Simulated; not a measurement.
# PNaS4Zn, a composed functional: a self-consistent calculation at fixed positions

Program: an electronic-structure code (development build), plane waves with its own PAW datasets. The cell is a known structure type with other elements put in, then strained and with its atoms displaced. It was generated, and needn't be a real material.

## Input

Lengths are in Å, energies in eV and positions fractional. Keys for the starting density, mixing and convergence are left out.

```yaml
crystal:
  lattice:
    - [0.012575, 5.833795, -0.007117]
    - [5.843817, 0.012575, -0.009139]
    - [2.935294, 2.928713, -4.541369]
  atoms:
    - { symbol: P, position: [0.72567, 0.239299, 0.513373] }
    - { symbol: Na, position: [0.496782, 0.502152, 0.000755] }
    - { symbol: S, position: [0.428487, 0.929464, 0.712654] }
    - { symbol: S, position: [0.078318, 0.175986, 0.26684] }
    - { symbol: S, position: [0.860173, 0.348202, 0.742117] }
    - { symbol: S, position: [0.628254, 0.581022, 0.274037] }
    - { symbol: Zn, position: [0.973199, 0.965857, 0.038775] }
kpoints:
  mp_grid: { grid: [4, 4, 4], shift: [0.0, 0.0, 0.0] }
magnetization:
  spin_polarized: false
scf:
  occupations: { method: tetrahedron }
  lower_state_search: "off"
hamiltonian:
  pseudopotentials: { kind: paw }
  xc: { exchange: slater, correlation: lyp }
basis:
  ecutwfc: 420
```

## Result

- Free energy: -8799.2961 eV per cell, -1257.0423 eV per atom (its zero depends on the PAW datasets)
- Valence electrons: 50
- k-points at the start of the run: 36
- Spin: not polarised

Electrons near each atom are the smooth valence density's integral over a sphere (radii in Å: P 1.39, Na 1.40, S 1.32, Zn 1.40). The spheres may overlap, only waves up to 11 Å⁻¹ are summed, and the values aren't ionic charges.

| Atom | Electrons |
|---|---|
| P 1 | 5.50 |
| Na 2 | 8.80 |
| S 3 | 5.55 |
| S 4 | 5.41 |
| S 5 | 5.27 |
| S 6 | 5.39 |
| Zn 7 | 11.19 |

Long-wave Fourier components of the smooth valence density, as its integral over the cell times exp(-iG·r), in electrons:

| h k l | d, Å | Re | Im |
|---|---|---|---|
| 0 1 1 | 4.919 | 1.98 | 6.01 |
| 1 0 1 | 4.911 | 2.94 | -5.90 |
| 0 1 0 | 4.905 | 1.93 | -4.44 |
| 1 0 0 | 4.901 | 1.49 | 7.30 |
| 0 0 1 | 4.533 | 12.0 | -2.24 |
| 1 1 1 | 4.138 | 13.8 | 0.60 |
| 1 -1 0 | 4.120 | 13.5 | 0.96 |
| 1 1 2 | 3.062 | 17.3 | 9.68 |
| 1 1 0 | 3.050 | 15.8 | -6.28 |
| 1 -1 -1 | 3.050 | 16.2 | 12.0 |
| 1 -1 1 | 3.048 | 17.2 | -12.2 |
| 0 2 1 | 2.922 | 7.67 | 2.29 |
| 2 0 1 | 2.917 | 7.06 | 1.18 |
| 0 1 2 | 2.688 | 1.76 | -2.41 |

This state isn't known to be the ground state.
